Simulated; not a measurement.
# Au4Se7Na4, r2SCAN: a self-consistent calculation at fixed positions

Program: an electronic-structure code (development build), plane waves with its own PAW datasets. The cell is a crystal's, with a point defect. It was generated, and needn't be a real material.

## Input

Lengths are in Å, energies in eV and positions fractional. Keys for the starting density, mixing and convergence are left out.

```yaml
crystal:
  lattice:
    - [7.068511, 0.028188, -0.116606]
    - [0.033764, 8.404555, 0.053074]
    - [-1.894158, 0.033997, 6.675618]
  atoms:
    - { symbol: Au, position: [0.221332, 0.630596, 0.013052] }
    - { symbol: Au, position: [0.771046, 0.13294, 0.491222] }
    - { symbol: Au, position: [0.779533, 0.372597, 0.988616] }
    - { symbol: Au, position: [0.214779, 0.862883, 0.504065] }
    - { symbol: Se, position: [0.426382, 0.826046, 0.25161] }
    - { symbol: Se, position: [0.589511, 0.324275, 0.256838] }
    - { symbol: Se, position: [0.59083, 0.17397, 0.746383] }
    - { symbol: Se, position: [0.416591, 0.667608, 0.750087] }
    - { symbol: Na, position: [0.263153, 0.366596, 0.486477] }
    - { symbol: Na, position: [0.724736, 0.861375, 0.015647] }
    - { symbol: Na, position: [0.72336, 0.631922, 0.517734] }
    - { symbol: Na, position: [0.277146, 0.134261, 0.986222] }
    - { symbol: Se, position: [0.972587, 0.574896, 0.2085] }
    - { symbol: Se, position: [0.027701, 0.43064, 0.790057] }
    - { symbol: Se, position: [0.97195, 0.918117, 0.713871] }
kpoints:
  mp_grid: { grid: [3, 2, 3], shift: [0.5, 0.0, 0.0] }
magnetization:
  spin_polarized: false
scf:
  occupations: { method: methfessel_paxton, width: 0.0167 }
  lower_state_search: "off"
hamiltonian:
  pseudopotentials: { kind: paw }
  xc: r2scan
basis:
  ecutwfc: 500
```

## Result

- Free energy: -96963.0064 eV per cell, -6464.2004 eV per atom (its zero depends on the PAW datasets)
- Energy extrapolated to zero smearing: -96963.0064 eV per cell
- Valence electrons: 224
- k-points at the start of the run: 10
- Spin: not polarised

Electrons near each atom are the smooth valence density's integral over a sphere (radii in Å: Au 1.40, Se 1.40, Na 1.40). The spheres may overlap, only waves up to 11 Å⁻¹ are summed, and the values aren't ionic charges.

| Atom | Electrons |
|---|---|
| Au 1 | 17.92 |
| Au 2 | 17.92 |
| Au 3 | 17.91 |
| Au 4 | 17.77 |
| Se 5 | 15.05 |
| Se 6 | 15.11 |
| Se 7 | 15.07 |
| Se 8 | 15.01 |
| Na 9 | 8.20 |
| Na 10 | 8.19 |
| Na 11 | 8.24 |
| Na 12 | 8.20 |
| Se 13 | 15.06 |
| Se 14 | 15.05 |
| Se 15 | 15.01 |

Long-wave Fourier components of the smooth valence density, as the integral over the cell of the density times exp(-iG·r), in electrons:

| h k l | d, Å | Re | Im |
|---|---|---|---|
| 0 1 0 | 8.404 | -15.7 | 8.27 |
| 1 0 0 | 6.768 | 0.12 | 4.63 |
| 0 0 1 | 6.643 | 2.90 | 13.8 |
| 1 0 -1 | 5.622 | 2.63 | -15.2 |
| 1 1 0 | 5.300 | 31.6 | 10.2 |
| 0 1 1 | 5.244 | -25.2 | 9.94 |
| 1 -1 0 | 5.242 | -58.0 | -4.25 |
| 0 1 -1 | 5.180 | -37.3 | -11.2 |
| 1 -1 -1 | 4.676 | 1.73 | -12.0 |
| 1 1 -1 | 4.670 | -10.9 | -14.6 |
| 0 2 0 | 4.202 | -15.3 | 9.74 |
| 1 0 1 | 4.176 | 5.52 | 11.8 |
| 1 1 1 | 3.762 | -28.0 | 6.72 |
| 1 -1 1 | 3.718 | -32.8 | 13.2 |

This state isn't known to be the ground state.
